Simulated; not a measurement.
# Mn4Sn8, r2SCAN: a self-consistent calculation at fixed positions

Program: an electronic-structure code (development build), plane waves with its own PAW datasets. The cell is a slab in vacuum. It was generated, and needn't be a real material.

## Input

Lengths are in Å, energies in eV and positions fractional. Keys for the starting density, mixing and convergence are left out.

```yaml
crystal:
  lattice:
    - [5.217657, 0.0, 0.0]
    - [-1.06352, -5.25191, 0.0]
    - [0.0, 0.0, 25.2669882]
  atoms:
    - { symbol: Mn, position: [0.787904, 0.221044, 0.41869252] }
    - { symbol: Mn, position: [0.432753, 0.632338, 0.59189331] }
    - { symbol: Mn, position: [0.95869, 0.018255, 0.33640733] }
    - { symbol: Mn, position: [0.600689, 0.431383, 0.50608506] }
    - { symbol: Sn, position: [0.340566, 0.369707, 0.40337686] }
    - { symbol: Sn, position: [0.963754, 0.774543, 0.57282872] }
    - { symbol: Sn, position: [0.962611, 0.772179, 0.43192927] }
    - { symbol: Sn, position: [0.595737, 0.165948, 0.60590877] }
    - { symbol: Sn, position: [0.46389, 0.872536, 0.34672697] }
    - { symbol: Sn, position: [0.096602, 0.28392, 0.51942163] }
    - { symbol: Sn, position: [0.472547, 0.893804, 0.49054609] }
    - { symbol: Sn, position: [0.111433, 0.29782, 0.66359267] }
kpoints:
  mp_grid: { grid: [4, 4, 1], shift: [0.5, 0.0, 0.0] }
magnetization:
  spin_polarized: false
scf:
  occupations: { method: fermi_dirac }
  lower_state_search: "off"
hamiltonian:
  pseudopotentials: { kind: paw }
  xc: r2scan
efield:
  axis: 3
  dipole_correction: true
basis:
  ecutwfc: 500
```

## Result

- Free energy: -63914.7534 eV per cell, -5326.2294 eV per atom (its zero depends on the PAW datasets)
- Energy extrapolated to zero smearing: -63914.5084 eV per cell
- Valence electrons: 172
- k-points at the start of the run: 8
- Spin: not polarised

Electrons near each atom are the smooth valence density's integral over a sphere (radii in Å: Mn 1.40, Sn 1.40). The spheres may overlap, only waves up to 11 Å⁻¹ are summed, and the values aren't ionic charges.

| Atom | Electrons |
|---|---|
| Mn 1 | 14.43 |
| Mn 2 | 14.34 |
| Mn 3 | 14.19 |
| Mn 4 | 14.50 |
| Sn 5 | 12.24 |
| Sn 6 | 12.23 |
| Sn 7 | 12.24 |
| Sn 8 | 12.21 |
| Sn 9 | 12.24 |
| Sn 10 | 12.28 |
| Sn 11 | 12.28 |
| Sn 12 | 12.08 |

Long-wave Fourier components of the smooth valence density, as its integral over the cell times exp(-iG·r), in electrons:

| h k l | d, Å | Re | Im |
|---|---|---|---|
| 0 0 1 | 25.267 | -138 | -8.97 |
| 0 0 2 | 12.633 | 61.8 | 9.05 |
| 0 0 3 | 8.422 | 4.75 | -0.05 |
| 0 0 4 | 6.317 | -28.0 | -9.44 |
| 0 1 0 | 5.252 | 6.93 | -12.6 |
| 0 1 1 | 5.142 | 6.20 | -11.0 |
| 0 1 -1 | 5.142 | -5.92 | 28.1 |
| 1 0 0 | 5.114 | -4.57 | 2.36 |
| 0 0 5 | 5.053 | 15.3 | 10.4 |
| 1 0 1 | 5.012 | 14.6 | -7.35 |
| 1 0 -1 | 5.012 | 0.38 | -1.55 |
| 0 1 2 | 4.850 | -15.0 | 20.8 |
| 0 1 -2 | 4.850 | -12.9 | -21.4 |
| 1 0 2 | 4.740 | -20.3 | 15.0 |

This state isn't known to be the ground state.
